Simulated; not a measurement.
# Ag2Sb2Li4, PBE: a self-consistent calculation at fixed positions

Program: an electronic-structure code (development build), plane waves with its own PAW datasets. The cell is strained, with displaced atoms. It was generated, and needn't be a real material.

## Input

Lengths are in Å, energies in eV and positions fractional. Keys for the starting density, mixing and convergence are left out.

```yaml
crystal:
  lattice:
    - [-3.184396, 6.363709, 3.150326]
    - [3.201656, 0.000969, 3.165647]
    - [3.200107, 3.188451, 0.002518]
  atoms:
    - { symbol: Ag, position: [0.341894, 0.081151, 0.859967] }
    - { symbol: Ag, position: [0.888274, 0.618536, 0.79486] }
    - { symbol: Sb, position: [0.000472, 0.013402, 0.94192] }
    - { symbol: Sb, position: [0.529123, 0.552997, 0.898192] }
    - { symbol: Li, position: [0.105342, 0.385578, 0.257348] }
    - { symbol: Li, position: [0.638396, 0.940002, 0.245901] }
    - { symbol: Li, position: [0.217124, 0.797163, 0.519793] }
    - { symbol: Li, position: [0.787273, 0.203961, 0.568768] }
kpoints:
  mp_grid: { grid: [3, 5, 5], shift: [0.5, 0.5, 0.5] }
magnetization:
  spin_polarized: false
scf:
  occupations: { method: fermi_dirac }
  lower_state_search: "off"
hamiltonian:
  pseudopotentials: { kind: paw }
  xc: pbe
basis:
  ecutwfc: 420
```

## Result

- Free energy: -28970.2187 eV per cell, -3621.2773 eV per atom (its zero depends on the PAW datasets)
- Energy extrapolated to zero smearing: -28970.2172 eV per cell
- Valence electrons: 80
- k-points at the start of the run: 38
- Spin: not polarised

Electrons near each atom are the smooth valence density's integral over a sphere (radii in Å: Ag 1.40, Sb 1.40, Li 1.40). The spheres may overlap, only waves up to 11 Å⁻¹ are summed, and the values aren't ionic charges.

| Atom | Electrons |
|---|---|
| Ag 1 | 18.24 |
| Ag 2 | 18.42 |
| Sb 3 | 13.53 |
| Sb 4 | 13.33 |
| Li 5 | 2.96 |
| Li 6 | 3.02 |
| Li 7 | 2.96 |
| Li 8 | 2.95 |

Long-wave Fourier components of the smooth valence density, as the integral over the cell of the density times exp(-iG·r), in electrons:

| h k l | d, Å | Re | Im |
|---|---|---|---|
| 1 0 0 | 7.328 | 5.52 | -0.58 |
| 0 1 1 | 3.855 | 0.15 | -2.69 |
| 1 0 1 | 3.843 | -2.49 | -1.27 |
| 0 1 0 | 3.822 | 4.17 | 4.76 |
| 1 1 1 | 3.677 | 9.77 | -18.3 |
| 1 -1 0 | 3.676 | 13.3 | -22.0 |
| 0 0 1 | 3.673 | 27.1 | 31.6 |
| 2 0 0 | 3.664 | 13.1 | 19.4 |
| 1 -1 -1 | 3.196 | -6.70 | -16.9 |
| 2 0 1 | 3.185 | -7.54 | 14.1 |
| 1 1 0 | 3.160 | -7.07 | -10.2 |
| 2 -1 0 | 2.926 | -5.76 | -1.83 |
| 1 0 -1 | 2.914 | -0.36 | -4.82 |
| 2 1 1 | 2.913 | -6.26 | 1.52 |

This state isn't known to be the ground state.
